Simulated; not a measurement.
# O2Ho2S, PBE: a self-consistent calculation at fixed positions

Program: an electronic-structure code (development build), plane waves with its own PAW datasets. The cell is a known structure type with other elements put in, then strained and with its atoms displaced. It was generated, and needn't be a real material.

## Input

Lengths are in Å, energies in eV and positions fractional. Keys for the starting density, mixing and convergence are left out.

```yaml
crystal:
  lattice:
    - [3.758358, 0.011407, 0.009591]
    - [-1.8693, 3.244483, 1.5e-05]
    - [0.016437, 0.00952, 6.468502]
  atoms:
    - { symbol: O, position: [0.694119, 0.343765, 0.636655] }
    - { symbol: O, position: [0.328865, 0.680281, 0.394314] }
    - { symbol: Ho, position: [0.67135, 0.329483, 0.293123] }
    - { symbol: Ho, position: [0.37462, 0.710712, 0.698099] }
    - { symbol: S, position: [0.014997, 0.995248, 0.014815] }
kpoints:
  mp_grid: { grid: [6, 6, 3], shift: [0.5, 0.0, 0.0] }
magnetization:
  spin_polarized: false
scf:
  occupations: { method: fermi_dirac }
  lower_state_search: "off"
hamiltonian:
  pseudopotentials: { kind: paw }
  xc: pbe
basis:
  ecutwfc: 420
```

## Result

- Free energy: -24679.1991 eV per cell, -4935.8398 eV per atom (its zero depends on the PAW datasets)
- Energy extrapolated to zero smearing: -24678.6139 eV per cell
- Valence electrons: 60
- k-points at the start of the run: 54
- Spin: not polarised

Electrons near each atom are the smooth valence density's integral over a sphere (radii in Å: O 0.95, Ho 1.40, S 1.32). The spheres may overlap, only waves up to 11 Å⁻¹ are summed, and the values aren't ionic charges.

| Atom | Electrons |
|---|---|
| O 1 | 5.75 |
| O 2 | 5.79 |
| Ho 3 | 19.12 |
| Ho 4 | 19.38 |
| S 5 | 5.36 |

Long-wave Fourier components of the smooth valence density, as the integral over the cell of the density times exp(-iG·r), in electrons:

| h k l | d, Å | Re | Im |
|---|---|---|---|
| 0 0 1 | 6.468 | -14.0 | 0.03 |
| 1 0 0 | 3.262 | -17.8 | 2.46 |
| 0 1 0 | 3.250 | -12.0 | 1.75 |
| 1 -1 0 | 3.245 | -17.8 | -0.13 |
| 0 0 2 | 3.234 | -20.1 | -1.98 |
| 1 0 1 | 2.920 | 24.5 | -2.92 |
| 0 1 1 | 2.908 | -9.72 | 0.42 |
| 1 0 -1 | 2.906 | -4.66 | 2.91 |
| 1 -1 1 | 2.904 | -6.13 | -1.54 |
| 0 1 -1 | 2.901 | 26.4 | -3.77 |
| 1 -1 -1 | 2.897 | 27.0 | -1.34 |
| 1 0 2 | 2.304 | 8.44 | -2.20 |
| 0 1 2 | 2.296 | 13.0 | 0.23 |
| 1 -1 2 | 2.294 | 15.3 | 1.44 |

This state isn't known to be the ground state. Spin polarisation was switched off, and a magnetic state may lie much lower.
